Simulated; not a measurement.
# Ag2Sc2C4, PBE: a self-consistent calculation at fixed positions

Program: an electronic-structure code (development build), plane waves with its own PAW datasets. The cell is a known structure type with other elements put in, then strained and with its atoms displaced. It was generated, and needn't be a real material.

## Input

Lengths are in Å, energies in eV and positions fractional. Keys for the starting density, mixing and convergence are left out.

```yaml
crystal:
  lattice:
    - [1.594828, 2.809469, -0.01657]
    - [-1.609227, 2.817782, 0.006902]
    - [-0.089925, -0.021384, 12.16302]
  atoms:
    - { symbol: Ag, position: [0.292425, 0.413613, 0.232487] }
    - { symbol: Ag, position: [0.6706, 0.702222, 0.75795] }
    - { symbol: Sc, position: [0.065956, 0.960838, 0.000227] }
    - { symbol: Sc, position: [0.945493, 0.015961, 0.493974] }
    - { symbol: C, position: [0.323726, 0.37631, 0.08158] }
    - { symbol: C, position: [0.670047, 0.713568, 0.596956] }
    - { symbol: C, position: [0.335623, 0.339732, 0.416779] }
    - { symbol: C, position: [0.689847, 0.677576, 0.908776] }
kpoints:
  mp_grid: { grid: [6, 6, 2], shift: [0.0, 0.0, 0.0] }
magnetization:
  spin_polarized: false
scf:
  occupations: { method: fermi_dirac }
  lower_state_search: "off"
hamiltonian:
  pseudopotentials: { kind: paw }
  xc: pbe
basis:
  ecutwfc: 420
```

## Result

- Free energy: -20443.6696 eV per cell, -2555.4587 eV per atom (its zero depends on the PAW datasets)
- Energy extrapolated to zero smearing: -20443.6008 eV per cell
- Valence electrons: 76
- k-points at the start of the run: 40
- Spin: not polarised

Electrons near each atom are the smooth valence density's integral over a sphere (radii in Å: Ag 1.40, Sc 1.40, C 1.06). The spheres may overlap, only waves up to 11 Å⁻¹ are summed, and the values aren't ionic charges.

| Atom | Electrons |
|---|---|
| Ag 1 | 18.30 |
| Ag 2 | 18.52 |
| Sc 3 | 10.59 |
| Sc 4 | 10.50 |
| C 5 | 3.92 |
| C 6 | 3.61 |
| C 7 | 3.67 |
| C 8 | 3.83 |

Long-wave Fourier components of the smooth valence density, as its integral over the cell times exp(-iG·r), in electrons:

| h k l | d, Å | Re | Im |
|---|---|---|---|
| 0 0 1 | 12.162 | 3.05 | 0.15 |
| 0 0 2 | 6.081 | -8.32 | -1.37 |
| 0 0 3 | 4.054 | -6.59 | -1.75 |
| 0 0 4 | 3.041 | 31.2 | 4.08 |
| 1 1 0 | 2.814 | -4.51 | 4.40 |
| 0 1 0 | 2.790 | -6.05 | 6.76 |
| 1 0 0 | 2.778 | -1.60 | -1.37 |
| 1 1 -1 | 2.743 | -23.4 | 4.39 |
| 1 1 1 | 2.739 | 22.8 | -7.69 |
| 0 1 1 | 2.726 | -23.0 | 8.87 |
| 1 0 -1 | 2.717 | 24.6 | -2.32 |
| 0 1 -1 | 2.713 | 18.6 | -4.66 |
| 1 0 1 | 2.700 | -25.4 | -7.68 |
| 1 1 -2 | 2.557 | 16.3 | -1.46 |

This state isn't known to be the ground state.
